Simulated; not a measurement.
# V4C4, PBE: a self-consistent calculation at fixed positions

Program: an electronic-structure code (development build), plane waves with its own PAW datasets. The cell is strained, with displaced atoms. It was generated, and needn't be a real material.

## Input

Lengths are in Å, energies in eV and positions fractional. Keys for the starting density, mixing and convergence are left out.

```yaml
crystal:
  lattice:
    - [-2.140436, 2.101584, 4.209868]
    - [2.042298, -2.045675, 4.132845]
    - [2.057841, 2.040104, -0.010557]
  atoms:
    - { symbol: V, position: [0.01962, 0.991464, 0.99679] }
    - { symbol: V, position: [0.028046, 0.461203, 0.461278] }
    - { symbol: V, position: [0.493491, 0.994957, 0.528533] }
    - { symbol: V, position: [0.474939, 0.521265, 0.955758] }
    - { symbol: C, position: [0.296229, 0.226847, 0.036366] }
    - { symbol: C, position: [0.235378, 0.739638, 0.51884] }
    - { symbol: C, position: [0.75199, 0.304955, 0.617737] }
    - { symbol: C, position: [0.746854, 0.752249, 0.986134] }
kpoints:
  mp_grid: { grid: [4, 4, 6], shift: [0.0, 0.0, 0.0] }
magnetization:
  spin_polarized: false
scf:
  occupations: { method: fermi_dirac }
  lower_state_search: "off"
hamiltonian:
  pseudopotentials: { kind: paw }
  xc: pbe
basis:
  ecutwfc: 420
```

## Result

- Free energy: -12654.5192 eV per cell, -1581.8149 eV per atom (its zero depends on the PAW datasets)
- Energy extrapolated to zero smearing: -12654.4543 eV per cell
- Valence electrons: 68
- k-points at the start of the run: 52
- Spin: not polarised

Electrons near each atom are the smooth valence density's integral over a sphere (radii in Å: V 1.40, C 1.06). The spheres may overlap, only waves up to 11 Å⁻¹ are summed, and the values aren't ionic charges.

| Atom | Electrons |
|---|---|
| V 1 | 13.07 |
| V 2 | 13.23 |
| V 3 | 13.31 |
| V 4 | 13.65 |
| C 5 | 4.22 |
| C 6 | 4.22 |
| C 7 | 4.08 |
| C 8 | 3.92 |

Long-wave Fourier components of the smooth valence density, as the integral over the cell of the density times exp(-iG·r), in electrons:

| h k l | d, Å | Re | Im |
|---|---|---|---|
| 1 0 0 | 4.871 | -0.78 | -5.21 |
| 0 1 0 | 4.752 | -0.42 | -0.02 |
| 1 1 0 | 4.170 | -0.17 | -2.06 |
| 1 -1 0 | 2.944 | 0.16 | 2.46 |
| 0 0 1 | 2.898 | 0.61 | 3.47 |
| 2 1 0 | 2.540 | 2.08 | -1.35 |
| 1 0 -1 | 2.502 | 1.31 | 4.83 |
| 1 2 0 | 2.489 | -2.02 | 2.60 |
| 1 0 1 | 2.478 | -1.87 | -4.53 |
| 0 1 1 | 2.477 | 0.58 | 2.86 |
| 0 1 -1 | 2.471 | 1.28 | 1.57 |
| 2 0 0 | 2.435 | 20.0 | -0.75 |
| 1 1 -1 | 2.387 | 20.0 | -3.06 |
| 0 2 0 | 2.376 | 19.7 | 3.04 |

This state isn't known to be the ground state.
